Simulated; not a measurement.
# SrMg2LiGe2, r2SCAN: a self-consistent calculation at fixed positions

Program: an electronic-structure code (development build), plane waves with its own PAW datasets. The cell is a crystal's, with a point defect. It was generated, and needn't be a real material.

## Input

Lengths are in Å, energies in eV and positions fractional. Keys for the starting density, mixing and convergence are left out.

```yaml
crystal:
  lattice:
    - [4.56107, -0.060826, 0.03371]
    - [-2.333212, 4.000999, 0.018744]
    - [0.098875, -2.569308, 8.552023]
  atoms:
    - { symbol: Sr, position: [0.983853, 0.993354, 0.98751] }
    - { symbol: Mg, position: [0.876129, 0.777927, 0.600094] }
    - { symbol: Mg, position: [0.150405, 0.253921, 0.400755] }
    - { symbol: Li, position: [0.528606, 0.092604, 0.709914] }
    - { symbol: Ge, position: [0.759475, 0.589893, 0.302423] }
    - { symbol: Ge, position: [0.284448, 0.523626, 0.732155] }
kpoints:
  mp_grid: { grid: [5, 5, 2], shift: [0.0, 0.5, 0.0] }
magnetization:
  spin_polarized: false
scf:
  occupations: { method: fermi_dirac }
  lower_state_search: "off"
hamiltonian:
  pseudopotentials: { kind: paw }
  xc: r2scan
basis:
  ecutwfc: 500
```

## Result

- Free energy: -16220.3397 eV per cell, -2703.3899 eV per atom (its zero depends on the PAW datasets)
- Energy extrapolated to zero smearing: -16220.3021 eV per cell
- Valence electrons: 61
- k-points at the start of the run: 26
- Spin: not polarised

Electrons near each atom are the smooth valence density's integral over a sphere (radii in Å: Sr 1.40, Mg 1.40, Li 1.40, Ge 1.40). The spheres may overlap, only waves up to 11 Å⁻¹ are summed, and the values aren't ionic charges.

| Atom | Electrons |
|---|---|
| Sr 1 | 7.93 |
| Mg 2 | 9.04 |
| Mg 3 | 8.96 |
| Li 4 | 2.86 |
| Ge 5 | 12.88 |
| Ge 6 | 13.00 |

Long-wave Fourier components of the smooth valence density, as its integral over the cell times exp(-iG·r), in electrons:

| h k l | d, Å | Re | Im |
|---|---|---|---|
| 0 0 1 | 8.574 | -13.0 | 4.01 |
| 0 0 2 | 4.287 | -11.1 | 4.42 |
| 1 -1 0 | 3.950 | 23.0 | 1.15 |
| 0 1 -1 | 3.912 | 12.8 | -2.47 |
| 1 0 0 | 3.877 | 12.2 | 0.28 |
| 1 -1 1 | 3.824 | -19.7 | -3.30 |
| 0 1 0 | 3.812 | -11.5 | 6.62 |
| 1 0 -1 | 3.717 | -15.5 | 2.68 |
| 1 -1 -1 | 3.390 | 7.31 | 7.38 |
| 1 0 1 | 3.373 | 10.8 | -4.77 |
| 0 1 -2 | 3.350 | 10.5 | -0.43 |
| 0 1 1 | 3.171 | 3.56 | -0.48 |
| 1 -1 2 | 3.164 | 4.56 | 2.46 |
| 1 0 -2 | 3.080 | 8.59 | 0.00 |

This state isn't known to be the ground state.
